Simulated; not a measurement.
# Lu2Cl2O4H4, r2SCAN: a self-consistent calculation at fixed positions

Program: an electronic-structure code (development build), plane waves with its own PAW datasets. The cell is a known structure type with other elements put in, at an estimated volume. It was generated, and needn't be a real material.

## Input

Lengths are in Å, energies in eV and positions fractional. Keys for the starting density, mixing and convergence are left out.

```yaml
crystal:
  lattice:
    - [6.153867, 0.0, 0.0]
    - [0.0, 3.843436, 0.0]
    - [-2.675473, 0.0, 6.209984]
  atoms:
    - { symbol: Lu, position: [0.31163, 0.25, 0.13384] }
    - { symbol: Lu, position: [0.68837, 0.75, 0.86616] }
    - { symbol: Cl, position: [0.2465, 0.75, 0.4404] }
    - { symbol: Cl, position: [0.7535, 0.25, 0.5596] }
    - { symbol: O, position: [0.0995, 0.75, 0.9196] }
    - { symbol: O, position: [0.9005, 0.25, 0.0804] }
    - { symbol: H, position: [0.1131, 0.75, 0.781] }
    - { symbol: H, position: [0.8869, 0.25, 0.219] }
    - { symbol: O, position: [0.5752, 0.75, 0.1665] }
    - { symbol: O, position: [0.4248, 0.25, 0.8335] }
    - { symbol: H, position: [0.7117, 0.75, 0.3033] }
    - { symbol: H, position: [0.2883, 0.25, 0.6967] }
kpoints:
  mp_grid: { grid: [3, 5, 3], shift: [0.0, 0.0, 0.5] }
magnetization:
  spin_polarized: false
scf:
  occupations: { method: fermi_dirac }
  lower_state_search: "off"
hamiltonian:
  pseudopotentials: { kind: paw }
  xc: r2scan
basis:
  ecutwfc: 500
```

## Result

- Free energy: -34008.5098 eV per cell, -2834.0425 eV per atom (its zero depends on the PAW datasets)
- Energy extrapolated to zero smearing: -34008.5098 eV per cell
- Valence electrons: 92
- k-points at the start of the run: 15
- Spin: not polarised

Electrons near each atom are the smooth valence density's integral over a sphere (radii in Å: Lu 1.40, Cl 1.28, O 0.95, H 0.66). The spheres may overlap, only waves up to 11 Å⁻¹ are summed, and the values aren't ionic charges.

| Atom | Electrons |
|---|---|
| Lu 1 | 22.62 |
| Lu 2 | 22.62 |
| Cl 3 | 6.25 |
| Cl 4 | 6.25 |
| O 5 | 5.87 |
| O 6 | 5.87 |
| H 7 | 1.04 |
| H 8 | 1.04 |
| O 9 | 5.87 |
| O 10 | 5.87 |
| H 11 | 1.04 |
| H 12 | 1.04 |

Long-wave Fourier components of the smooth valence density, as its integral over the cell times exp(-iG·r), in electrons:

| h k l | d, Å | Re | Im |
|---|---|---|---|
| 0 0 1 | 6.210 | 34.0 | 0.00 |
| 1 0 0 | 5.652 | -16.3 | 0.00 |
| 1 0 -1 | 5.369 | 16.2 | 0.00 |
| 1 0 1 | 3.540 | -27.0 | 0.00 |
| 1 0 -2 | 3.334 | 29.1 | 0.00 |
| 0 1 1 | 3.268 | -20.2 | 0.00 |
| 0 1 -1 | 3.268 | 20.2 | 0.00 |
| 1 1 0 | 3.178 | -24.2 | 0.00 |
| 1 -1 0 | 3.178 | 24.2 | 0.00 |
| 1 1 -1 | 3.125 | -23.5 | 0.00 |
| 1 -1 -1 | 3.125 | 23.5 | 0.00 |
| 0 0 2 | 3.105 | 0.16 | 0.00 |
| 2 0 -1 | 3.071 | -20.4 | 0.00 |
| 2 0 0 | 2.826 | -22.8 | 0.00 |

This state isn't known to be the ground state.
